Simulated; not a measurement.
# F6CaCr, a composed functional: a self-consistent calculation at fixed positions

Program: an electronic-structure code (development build), plane waves with its own PAW datasets. The cell is a known structure type with other elements put in, at an estimated volume. It was generated, and needn't be a real material.

## Input

Lengths are in Å, energies in eV and positions fractional. Keys for the starting density, mixing and convergence are left out.

```yaml
crystal:
  lattice:
    - [0.0, 4.059981, 4.059981]
    - [4.059981, 0.0, 4.059981]
    - [4.059981, 4.059981, 0.0]
  atoms:
    - { symbol: F, position: [0.75, 0.25, 0.25] }
    - { symbol: F, position: [0.25, 0.75, 0.25] }
    - { symbol: F, position: [0.25, 0.75, 0.75] }
    - { symbol: F, position: [0.75, 0.25, 0.75] }
    - { symbol: F, position: [0.25, 0.25, 0.75] }
    - { symbol: F, position: [0.75, 0.75, 0.25] }
    - { symbol: Ca, position: [0.5, 0.5, 0.5] }
    - { symbol: Cr, position: [0.0, 0.0, 0.0] }
kpoints:
  mp_grid: { grid: [2, 2, 2], shift: [0, 0, 0] }
magnetization:
  spin_polarized: false
scf:
  occupations: { method: fermi_dirac }
hamiltonian:
  pseudopotentials: { kind: paw }
  xc:
    exchange: hjs_pbesol
    correlation: pbesol
    exx: { coeff: 0.27, omega: 0.232 }
basis:
  ecutwfc: 420
```

## Result

The hybrid ran on the mesh above. Its free energy and density were then corrected to a 4×4×4 mesh, by adding the change that a PBEsol run showed between the two meshes.

- Free energy: -9976.8363 eV per cell, -1247.1045 eV per atom (its zero depends on the PAW datasets)
- Valence electrons: 66
- k-points at the start of the run: 3
- Spin: not polarised

Electrons near each atom are the smooth valence density's integral over a sphere (radii in Å: F 0.96, Ca 1.40, Cr 1.40). The spheres may overlap, only waves up to 11 Å⁻¹ are summed, and the values aren't ionic charges.

| Atom | Electrons |
|---|---|
| F 1 | 6.70 |
| F 2 | 6.70 |
| F 3 | 6.70 |
| F 4 | 6.70 |
| F 5 | 6.70 |
| F 6 | 6.70 |
| Ca 7 | 9.35 |
| Cr 8 | 13.10 |

Long-wave Fourier components of the smooth valence density, as the integral over the cell of the density times exp(-iG·r), in electrons:

| h k l | d, Å | Re | Im |
|---|---|---|---|
| 0 0 1 | 4.688 | 3.64 | 0.00 |
| 0 1 0 | 4.688 | 3.64 | 0.00 |
| 1 0 0 | 4.688 | 3.64 | 0.00 |
| 1 1 1 | 4.688 | 3.64 | 0.00 |
| 0 1 1 | 4.060 | 29.7 | 0.00 |
| 1 0 1 | 4.060 | 29.7 | 0.00 |
| 1 1 0 | 4.060 | 29.7 | 0.00 |
| 0 1 -1 | 2.871 | 3.47 | 0.00 |
| 1 0 -1 | 2.871 | 3.47 | 0.00 |
| 1 1 2 | 2.871 | 3.47 | 0.00 |
| 1 -1 0 | 2.871 | 3.47 | 0.00 |
| 1 2 1 | 2.871 | 3.47 | 0.00 |
| 2 1 1 | 2.871 | 3.47 | 0.00 |
| 0 1 2 | 2.448 | 3.08 | 0.00 |

This state isn't known to be the ground state. Spin polarisation was switched off, and a magnetic state may lie much lower.
